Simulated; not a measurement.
# Mn2Ti2O6, r2SCAN: a self-consistent calculation at fixed positions

Program: an electronic-structure code (development build), plane waves with its own PAW datasets. The cell is a slab in vacuum. It was generated, and needn't be a real material.

## Input

Lengths are in Å, energies in eV and positions fractional. Keys for the starting density, mixing and convergence are left out.

```yaml
crystal:
  lattice:
    - [5.497895, 0.0, 0.0]
    - [-0.129162, 5.376515, 0.0]
    - [0.0, 0.0, 16.675037]
  atoms:
    - { symbol: Mn, position: [0.141119, 0.651569, 0.160721], spin: 4.5 }
    - { symbol: Mn, position: [0.648755, 0.155684, 0.161699], spin: -4.5 }
    - { symbol: Ti, position: [0.112472, 0.131319, 0.056074], spin: 1.0 }
    - { symbol: Ti, position: [0.620502, 0.640787, 0.059434], spin: -1.0 }
    - { symbol: O, position: [0.37344, 0.334143, 0.095971] }
    - { symbol: O, position: [0.283857, 0.825765, 0.046811] }
    - { symbol: O, position: [0.549598, 0.757525, 0.179815] }
    - { symbol: O, position: [0.88037, 0.438286, 0.095329] }
    - { symbol: O, position: [0.77096, 0.958306, 0.046341] }
    - { symbol: O, position: [0.041976, 0.062495, 0.180472] }
kpoints:
  mp_grid: { grid: [4, 4, 1], shift: [0.0, 0.0, 0.0] }
magnetization:
  spin_polarized: true
scf:
  occupations: { method: gaussian, width: 0.2743 }
hamiltonian:
  pseudopotentials: { kind: paw }
  xc: r2scan
basis:
  ecutwfc: 500
```

## Result

- Free energy: -16232.8673 eV per cell, -1623.2867 eV per atom (its zero depends on the PAW datasets)
- Energy extrapolated to zero smearing: -16232.8648 eV per cell
- Valence electrons: 90
- k-points at the start of the run: 10
- Spin: collinear
- Total spin moment of the cell: about 0.0 μB

Electrons near each atom are the smooth valence density's integral over a sphere (radii in Å: Mn 1.40, Ti 1.40, O 0.95). The spheres may overlap, only waves up to 11 Å⁻¹ are summed, and the values aren't ionic charges. The spin moments are the program's own, from other spheres that don't overlap.

| Atom | Electrons | Spin moment, μB |
|---|---|---|
| Mn 1 | 13.78 | 4.13 |
| Mn 2 | 13.87 | -4.10 |
| Ti 3 | 11.24 | -0.03 |
| Ti 4 | 11.24 | -0.02 |
| O 5 | 5.72 | 0.01 |
| O 6 | 5.66 | 0.02 |
| O 7 | 5.53 | 0.01 |
| O 8 | 5.73 | -0.01 |
| O 9 | 5.68 | -0.01 |
| O 10 | 5.53 | 0.02 |

Long-wave Fourier components of the smooth valence density, as its integral over the cell times exp(-iG·r), in electrons:

| h k l | d, Å | Re | Im |
|---|---|---|---|
| 0 0 1 | 16.675 | 63.8 | -54.5 |
| 0 0 2 | 8.338 | 10.4 | -66.3 |
| 0 0 3 | 5.558 | -23.2 | -37.2 |
| 1 0 0 | 5.496 | 0.60 | 0.90 |
| 0 1 0 | 5.377 | 5.91 | 3.38 |
| 1 0 1 | 5.220 | 1.10 | 0.09 |
| 1 0 -1 | 5.220 | -0.35 | 0.88 |
| 0 1 1 | 5.117 | 4.96 | -0.31 |
| 0 1 -1 | 5.117 | 2.60 | 4.93 |
| 1 0 2 | 4.589 | 0.67 | -0.68 |
| 1 0 -2 | 4.589 | -0.79 | 0.09 |
| 0 1 2 | 4.519 | 0.90 | 0.10 |
| 0 1 -2 | 4.519 | 0.74 | 1.86 |
| 0 0 4 | 4.169 | -18.4 | -5.09 |

This state isn't known to be the ground state.
